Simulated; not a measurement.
# Si4C6Li2H2, r2SCAN: a self-consistent calculation at fixed positions

Program: an electronic-structure code (development build), plane waves with its own PAW datasets. The cell is a known structure type with other elements put in, at an estimated volume. It was generated, and needn't be a real material.

## Input

Lengths are in Å, energies in eV and positions fractional. Keys for the starting density, mixing and convergence are left out.

```yaml
crystal:
  lattice:
    - [6.328665, 0.0, 0.0]
    - [0.0, 6.328665, 0.0]
    - [0.0, 0.0, 3.479671]
  atoms:
    - { symbol: Si, position: [0.18142, 0.68142, 0.5] }
    - { symbol: Si, position: [0.31858, 0.18142, 0.5] }
    - { symbol: Si, position: [0.81858, 0.31858, 0.5] }
    - { symbol: Si, position: [0.68142, 0.81858, 0.5] }
    - { symbol: C, position: [0.63735, 0.13735, 0.0] }
    - { symbol: C, position: [0.86265, 0.63735, 0.0] }
    - { symbol: C, position: [0.36265, 0.86265, 0.0] }
    - { symbol: C, position: [0.13735, 0.36265, 0.0] }
    - { symbol: C, position: [0.0, 0.5, 0.0] }
    - { symbol: C, position: [0.5, 0.0, 0.0] }
    - { symbol: Li, position: [0.0, 0.0, 0.0] }
    - { symbol: Li, position: [0.5, 0.5, 0.0] }
    - { symbol: H, position: [0.0, 0.0, 0.5] }
    - { symbol: H, position: [0.5, 0.5, 0.5] }
kpoints:
  mp_grid: { grid: [3, 3, 5], shift: [0.5, 0.5, 0.5] }
magnetization:
  spin_polarized: false
scf:
  occupations: { method: fermi_dirac }
  lower_state_search: "off"
hamiltonian:
  pseudopotentials: { kind: paw }
  xc: r2scan
total_charge: -2
basis:
  ecutwfc: 500
```

## Result

- Free energy: -4474.2138 eV per cell, -319.5867 eV per atom (its zero depends on the PAW datasets)
- Energy extrapolated to zero smearing: -4474.1336 eV per cell
- Valence electrons: 50
- k-points at the start of the run: 9
- Spin: not polarised

Electrons near each atom are the smooth valence density's integral over a sphere (radii in Å: Si 1.40, C 1.06, Li 1.40, H 0.66). The spheres may overlap, only waves up to 11 Å⁻¹ are summed, and the values aren't ionic charges.

| Atom | Electrons |
|---|---|
| Si 1 | 3.20 |
| Si 2 | 3.20 |
| Si 3 | 3.20 |
| Si 4 | 3.20 |
| C 5 | 4.43 |
| C 6 | 4.43 |
| C 7 | 4.43 |
| C 8 | 4.43 |
| C 9 | 5.27 |
| C 10 | 5.27 |
| Li 11 | 3.19 |
| Li 12 | 3.19 |
| H 13 | 0.66 |
| H 14 | 0.66 |

Long-wave Fourier components of the smooth valence density, as its integral over the cell times exp(-iG·r), in electrons:

| h k l | d, Å | Re | Im |
|---|---|---|---|
| 1 1 0 | 4.475 | -6.73 | 0.00 |
| 1 -1 0 | 4.475 | -6.73 | 0.00 |
| 0 0 1 | 3.480 | 12.6 | 0.00 |
| 0 2 0 | 3.164 | 5.53 | 0.00 |
| 2 0 0 | 3.164 | 5.53 | 0.00 |
| 1 2 0 | 2.830 | 4.51 | 0.00 |
| 1 -2 0 | 2.830 | -4.51 | 0.00 |
| 2 1 0 | 2.830 | -4.51 | 0.00 |
| 2 -1 0 | 2.830 | 4.51 | 0.00 |
| 1 1 1 | 2.747 | -5.21 | 0.00 |
| 1 1 -1 | 2.747 | -5.21 | 0.00 |
| 1 -1 1 | 2.747 | -5.21 | 0.00 |
| 1 -1 -1 | 2.747 | -5.21 | 0.00 |
| 0 2 1 | 2.341 | 5.21 | 0.00 |

This state isn't known to be the ground state.
